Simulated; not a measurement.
# P2W4, r2SCAN +U with spin-orbit coupling: a self-consistent calculation at fixed positions

Program: an electronic-structure code (development build), plane waves with its own PAW datasets. The cell is a known structure type with other elements put in, at an estimated volume. It was generated, and needn't be a real material.

## Input

Lengths are in Å, energies in eV and positions fractional. Keys for the starting density, mixing and convergence are left out.

```yaml
crystal:
  lattice:
    - [0.0, 3.863602, 3.863602]
    - [3.863602, 0.0, 3.863602]
    - [3.863602, 3.863602, 0.0]
  atoms:
    - { symbol: P, position: [0.0, 0.0, 0.0] }
    - { symbol: P, position: [0.25, 0.25, 0.25] }
    - { symbol: W, position: [0.625, 0.625, 0.625] }
    - { symbol: W, position: [0.125, 0.625, 0.625] }
    - { symbol: W, position: [0.625, 0.625, 0.125] }
    - { symbol: W, position: [0.625, 0.125, 0.625] }
kpoints:
  mp_grid: { grid: [4, 4, 4], shift: [0.0, 0.0, 0.0] }
magnetization:
  noncollinear: true
  spin_orbit: true
scf:
  occupations: { method: fermi_dirac }
hamiltonian:
  pseudopotentials: { kind: paw_fr }
  xc: r2scan
  hubbard:
    projectors: all-electron-ortho-atomic
    sites: [{ species: W, l: d, u_eff: 4.21 }]
basis:
  ecutwfc: 500
```

## Result

- Free energy: -42983.5584 eV per cell, -7163.9264 eV per atom (its zero depends on the PAW datasets)
- Energy extrapolated to zero smearing: -42983.4790 eV per cell
- Valence electrons: 66
- k-points at the start of the run: 8
- Spin: spinor wavefunctions, with every site's spin moment under 0.01 μB

Electrons near each atom are the smooth valence density's integral over a sphere (radii in Å: P 1.39, W 1.40). The spheres may overlap, only waves up to 11 Å⁻¹ are summed, and the values aren't ionic charges.

| Atom | Electrons |
|---|---|
| P 1 | 4.06 |
| P 2 | 4.06 |
| W 3 | 12.42 |
| W 4 | 12.42 |
| W 5 | 12.42 |
| W 6 | 12.42 |

Eigenvalues of the Hubbard occupation matrices (spin and orbital together):

- W 3 5d: 0.26 0.26 0.33 0.33 0.40 0.40 0.70 0.70 0.75 0.75
- W 4 5d: 0.26 0.26 0.33 0.33 0.40 0.40 0.70 0.70 0.75 0.75
- W 5 5d: 0.26 0.26 0.33 0.33 0.40 0.40 0.70 0.70 0.75 0.75
- W 6 5d: 0.26 0.26 0.33 0.33 0.40 0.40 0.70 0.70 0.75 0.75

Long-wave Fourier components of the smooth valence density, as its integral over the cell times exp(-iG·r), in electrons:

| h k l | d, Å | Re | Im |
|---|---|---|---|
| 0 0 1 | 4.461 | -11.4 | 11.4 |
| 0 1 0 | 4.461 | -11.4 | 11.4 |
| 1 0 0 | 4.461 | -11.4 | 11.4 |
| 1 1 1 | 4.461 | -11.4 | -11.4 |
| 0 1 -1 | 2.732 | 2.97 | 0.00 |
| 1 0 -1 | 2.732 | 2.97 | 0.00 |
| 1 1 2 | 2.732 | 2.97 | 0.00 |
| 1 -1 0 | 2.732 | 2.97 | 0.00 |
| 1 2 1 | 2.732 | 2.97 | 0.00 |
| 2 1 1 | 2.732 | 2.97 | 0.00 |
| 0 1 2 | 2.330 | 7.90 | 7.90 |
| 0 2 1 | 2.330 | 7.90 | 7.90 |
| 1 0 2 | 2.330 | 7.90 | 7.90 |
| 1 1 -1 | 2.330 | 7.90 | -7.90 |

This state isn't known to be the ground state.
